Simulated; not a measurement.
# NiCl, PBE: a self-consistent calculation at fixed positions

Program: an electronic-structure code (development build), plane waves with its own PAW datasets. The cell is a known structure type with other elements put in, at an estimated volume. It was generated, and needn't be a real material.

## Input

Lengths are in Å, energies in eV and positions fractional. Keys for the starting density, mixing and convergence are left out.

```yaml
crystal:
  lattice:
    - [3.399039, 0.0, 0.0]
    - [0.0, 3.399039, 0.0]
    - [0.0, 0.0, 3.399039]
  atoms:
    - { symbol: Ni, position: [0.0, 0.0, 0.0] }
    - { symbol: Cl, position: [0.5, 0.5, 0.5] }
kpoints:
  mp_grid: { grid: [5, 5, 5], shift: [0.0, 0.0, 0.0] }
magnetization:
  spin_polarized: false
scf:
  occupations: { method: fermi_dirac }
  lower_state_search: "off"
hamiltonian:
  pseudopotentials: { kind: paw }
  xc: pbe
basis:
  ecutwfc: 420
```

## Result

- Free energy: -6918.0078 eV per cell, -3459.0039 eV per atom (its zero depends on the PAW datasets)
- Energy extrapolated to zero smearing: -6917.9042 eV per cell
- Valence electrons: 25
- k-points at the start of the run: 10
- Spin: not polarised

Electrons near each atom are the smooth valence density's integral over a sphere (radii in Å: Ni 1.38, Cl 1.28). The spheres may overlap, only waves up to 11 Å⁻¹ are summed, and the values aren't ionic charges.

| Atom | Electrons |
|---|---|
| Ni 1 | 16.83 |
| Cl 2 | 6.10 |

Long-wave Fourier components of the smooth valence density, as its integral over the cell times exp(-iG·r), in electrons:

| h k l | d, Å | Re | Im |
|---|---|---|---|
| 0 0 1 | 3.399 | 10.2 | 0.00 |
| 0 1 0 | 3.399 | 10.2 | 0.00 |
| 1 0 0 | 3.399 | 10.2 | 0.00 |
| 0 1 1 | 2.404 | 14.4 | 0.00 |
| 0 1 -1 | 2.404 | 14.4 | 0.00 |
| 1 0 1 | 2.404 | 14.4 | 0.00 |
| 1 0 -1 | 2.404 | 14.4 | 0.00 |
| 1 1 0 | 2.404 | 14.4 | 0.00 |
| 1 -1 0 | 2.404 | 14.4 | 0.00 |
| 1 1 1 | 1.962 | 9.20 | 0.00 |
| 1 1 -1 | 1.962 | 9.20 | 0.00 |
| 1 -1 1 | 1.962 | 9.20 | 0.00 |
| 1 -1 -1 | 1.962 | 9.20 | 0.00 |
| 0 0 2 | 1.700 | 9.83 | 0.00 |

This state isn't known to be the ground state.
